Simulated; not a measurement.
# I2CH2, PBE: a self-consistent calculation at fixed positions

Program: an electronic-structure code (development build), plane waves with its own PAW datasets. The cell matches entry 2100677 of the Crystallography Open Database, at 1.030 times its volume per atom.

## Input

Lengths are in Å, energies in eV and positions fractional. Keys for the starting density, mixing and convergence are left out.

```yaml
crystal:
  lattice:
    - [-3.69241, 0.0, 2.396623]
    - [3.69241, 0.0, 2.396623]
    - [0.0, 6.601379, 2.396623]
  atoms:
    - { symbol: I, position: [0.10695, 0.10695, 0.272] }
    - { symbol: I, position: [0.37895, 0.37895, 0.728] }
    - { symbol: C, position: [0.99625, 0.99625, 1.0] }
    - { symbol: H, position: [0.76067, 0.98633, 1.0] }
    - { symbol: H, position: [0.98633, 0.76067, 1.0] }
kpoints:
  mp_grid: { grid: [5, 5, 3], shift: [0.5, 0.5, 0.0] }
magnetization:
  spin_polarized: false
scf:
  occupations: { method: fermi_dirac }
  lower_state_search: "off"
hamiltonian:
  pseudopotentials: { kind: paw }
  xc: pbe
basis:
  ecutwfc: 420
```

## Result

- Free energy: -15307.8720 eV per cell, -3061.5744 eV per atom (its zero depends on the PAW datasets)
- Energy extrapolated to zero smearing: -15307.8720 eV per cell
- Valence electrons: 40
- k-points at the start of the run: 24
- Spin: not polarised

Electrons near each atom are the smooth valence density's integral over a sphere (radii in Å: I 1.40, C 1.06, H 0.66). The spheres may overlap, only waves up to 11 Å⁻¹ are summed, and the values aren't ionic charges.

| Atom | Electrons |
|---|---|
| I 1 | 15.11 |
| I 2 | 15.11 |
| C 3 | 4.31 |
| H 4 | 0.97 |
| H 5 | 0.97 |

Long-wave Fourier components of the smooth valence density, as its integral over the cell times exp(-iG·r), in electrons:

| h k l | d, Å | Re | Im |
|---|---|---|---|
| 0 0 1 | 6.601 | 1.15 | 0.00 |
| 1 0 0 | 3.846 | 4.31 | -15.0 |
| 0 1 0 | 3.846 | 4.31 | -15.0 |
| 0 1 1 | 3.846 | 4.31 | -15.0 |
| 1 0 1 | 3.846 | 4.31 | -15.0 |
| 1 -1 0 | 3.692 | 26.4 | 0.00 |
| 0 0 2 | 3.301 | -17.3 | 0.00 |
| 1 -1 1 | 3.223 | -0.10 | 0.00 |
| 1 -1 -1 | 3.223 | -0.10 | 0.00 |
| 0 1 -1 | 2.968 | 2.18 | 17.5 |
| 1 0 -1 | 2.968 | 2.18 | 17.5 |
| 0 1 2 | 2.968 | 2.18 | 17.5 |
| 1 0 2 | 2.968 | 2.18 | 17.5 |
| 1 -1 2 | 2.461 | -14.0 | 0.00 |

This state isn't known to be the ground state.
